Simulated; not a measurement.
# Au2La2Mg4, PBE: a self-consistent calculation at fixed positions

Program: an electronic-structure code (development build), plane waves with its own PAW datasets. The cell is strained, with displaced atoms. It was generated, and needn't be a real material.

## Input

Lengths are in Å, energies in eV and positions fractional. Keys for the starting density, mixing and convergence are left out.

```yaml
crystal:
  lattice:
    - [4.447137, -0.042457, 0.012179]
    - [2.27343, -5.443617, -0.075709]
    - [-0.021817, -0.124772, -8.200847]
  atoms:
    - { symbol: Au, position: [0.768987, 0.45629, 0.749733] }
    - { symbol: Au, position: [0.232087, 0.554939, 0.254716] }
    - { symbol: La, position: [0.08215, 0.86872, 0.753991] }
    - { symbol: La, position: [0.952943, 0.118104, 0.24908] }
    - { symbol: Mg, position: [0.381177, 0.280496, 0.92956] }
    - { symbol: Mg, position: [0.64703, 0.699425, 0.450943] }
    - { symbol: Mg, position: [0.624277, 0.685773, 0.041297] }
    - { symbol: Mg, position: [0.364365, 0.278065, 0.562081] }
kpoints:
  mp_grid: { grid: [5, 4, 3], shift: [0.0, 0.0, 0.5] }
magnetization:
  spin_polarized: false
scf:
  occupations: { method: cold, width: 0.1064 }
  lower_state_search: "off"
hamiltonian:
  pseudopotentials: { kind: paw }
  xc: pbe
basis:
  ecutwfc: 420
```

## Result

- Free energy: -46498.0328 eV per cell, -5812.2541 eV per atom (its zero depends on the PAW datasets)
- Energy extrapolated to zero smearing: -46498.0328 eV per cell
- Valence electrons: 100
- k-points at the start of the run: 31
- Spin: not polarised

Electrons near each atom are the smooth valence density's integral over a sphere (radii in Å: Au 1.40, La 1.40, Mg 1.40). The spheres may overlap, only waves up to 11 Å⁻¹ are summed, and the values aren't ionic charges.

| Atom | Electrons |
|---|---|
| Au 1 | 17.95 |
| Au 2 | 17.88 |
| La 3 | 8.20 |
| La 4 | 8.17 |
| Mg 5 | 8.98 |
| Mg 6 | 8.97 |
| Mg 7 | 8.99 |
| Mg 8 | 8.96 |

Long-wave Fourier components of the smooth valence density, as its integral over the cell times exp(-iG·r), in electrons:

| h k l | d, Å | Re | Im |
|---|---|---|---|
| 0 0 1 | 8.198 | -0.34 | 2.36 |
| 0 1 0 | 5.420 | -29.4 | 0.72 |
| 0 1 1 | 4.586 | 10.6 | -0.31 |
| 0 1 -1 | 4.459 | -11.0 | 0.33 |
| 1 1 0 | 4.141 | 0.08 | -2.00 |
| 0 0 2 | 4.099 | -16.8 | 2.29 |
| 1 0 0 | 4.087 | -7.43 | -0.69 |
| 1 1 1 | 3.706 | 16.4 | -3.18 |
| 1 1 -1 | 3.687 | -11.7 | 1.41 |
| 1 0 -1 | 3.682 | 14.1 | 2.26 |
| 1 0 1 | 3.633 | -16.3 | -1.57 |
| 0 1 2 | 3.318 | 10.8 | 0.10 |
| 0 1 -2 | 3.223 | 11.9 | 1.35 |
| 1 1 2 | 2.922 | -23.8 | -2.56 |

This state isn't known to be the ground state.
